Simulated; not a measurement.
# Os4Se8, a composed functional: a self-consistent calculation at fixed positions

Program: an electronic-structure code (development build), plane waves with its own PAW datasets. The cell matches entry 9012407 of the Crystallography Open Database, at 1.004 times its volume per atom.

## Input

Lengths are in Å, energies in eV and positions fractional. Keys for the starting density, mixing and convergence are left out.

```yaml
crystal:
  lattice:
    - [5.9542706, 0.0, 0.0]
    - [0.0, 5.9542706, 0.0]
    - [0.0, 0.0, 5.9542706]
  atoms:
    - { symbol: Os, position: [0.0, 0.0, 0.0] }
    - { symbol: Os, position: [0.5, 0.0, 0.5] }
    - { symbol: Os, position: [0.5, 0.5, 0.0] }
    - { symbol: Os, position: [0.0, 0.5, 0.5] }
    - { symbol: Se, position: [0.382, 0.382, 0.382] }
    - { symbol: Se, position: [0.118, 0.618, 0.882] }
    - { symbol: Se, position: [0.882, 0.118, 0.618] }
    - { symbol: Se, position: [0.618, 0.882, 0.118] }
    - { symbol: Se, position: [0.618, 0.618, 0.618] }
    - { symbol: Se, position: [0.882, 0.382, 0.118] }
    - { symbol: Se, position: [0.118, 0.882, 0.382] }
    - { symbol: Se, position: [0.382, 0.118, 0.882] }
kpoints:
  mp_grid: { grid: [3, 3, 3], shift: [0.5, 0.5, 0.5] }
magnetization:
  spin_polarized: false
scf:
  occupations: { method: fermi_dirac, width: 0.0778 }
  lower_state_search: "off"
hamiltonian:
  pseudopotentials: { kind: paw }
  xc: { exchange: r2scan, correlation: pbesol }
basis:
  ecutwfc: 500
```

## Result

- Free energy: -89518.2109 eV per cell, -7459.8509 eV per atom (its zero depends on the PAW datasets)
- Energy extrapolated to zero smearing: -89518.2108 eV per cell
- Valence electrons: 192
- k-points at the start of the run: 4
- Spin: not polarised

Electrons near each atom are the smooth valence density's integral over a sphere (radii in Å: Os 1.40, Se 1.40). The spheres may overlap, only waves up to 11 Å⁻¹ are summed, and the values aren't ionic charges.

| Atom | Electrons |
|---|---|
| Os 1 | 15.13 |
| Os 2 | 15.13 |
| Os 3 | 15.13 |
| Os 4 | 15.13 |
| Se 5 | 15.34 |
| Se 6 | 15.34 |
| Se 7 | 15.34 |
| Se 8 | 15.34 |
| Se 9 | 15.34 |
| Se 10 | 15.34 |
| Se 11 | 15.34 |
| Se 12 | 15.34 |

Long-wave Fourier components of the smooth valence density, as the integral over the cell of the density times exp(-iG·r), in electrons:

| h k l | d, Å | Re | Im |
|---|---|---|---|
| 1 1 1 | 3.438 | 3.82 | 0.00 |
| 1 1 -1 | 3.438 | 3.82 | 0.00 |
| 1 -1 1 | 3.438 | 3.82 | 0.00 |
| 1 -1 -1 | 3.438 | 3.82 | 0.00 |
| 0 0 2 | 2.977 | 43.9 | 0.00 |
| 0 2 0 | 2.977 | 43.9 | 0.00 |
| 2 0 0 | 2.977 | 43.9 | 0.00 |
| 0 2 1 | 2.663 | 53.7 | 0.00 |
| 0 2 -1 | 2.663 | -53.7 | 0.00 |
| 1 0 2 | 2.663 | 53.7 | 0.00 |
| 1 0 -2 | 2.663 | -53.7 | 0.00 |
| 2 1 0 | 2.663 | 53.7 | 0.00 |
| 2 -1 0 | 2.663 | -53.7 | 0.00 |
| 1 1 2 | 2.431 | -37.0 | 0.00 |

This state isn't known to be the ground state.
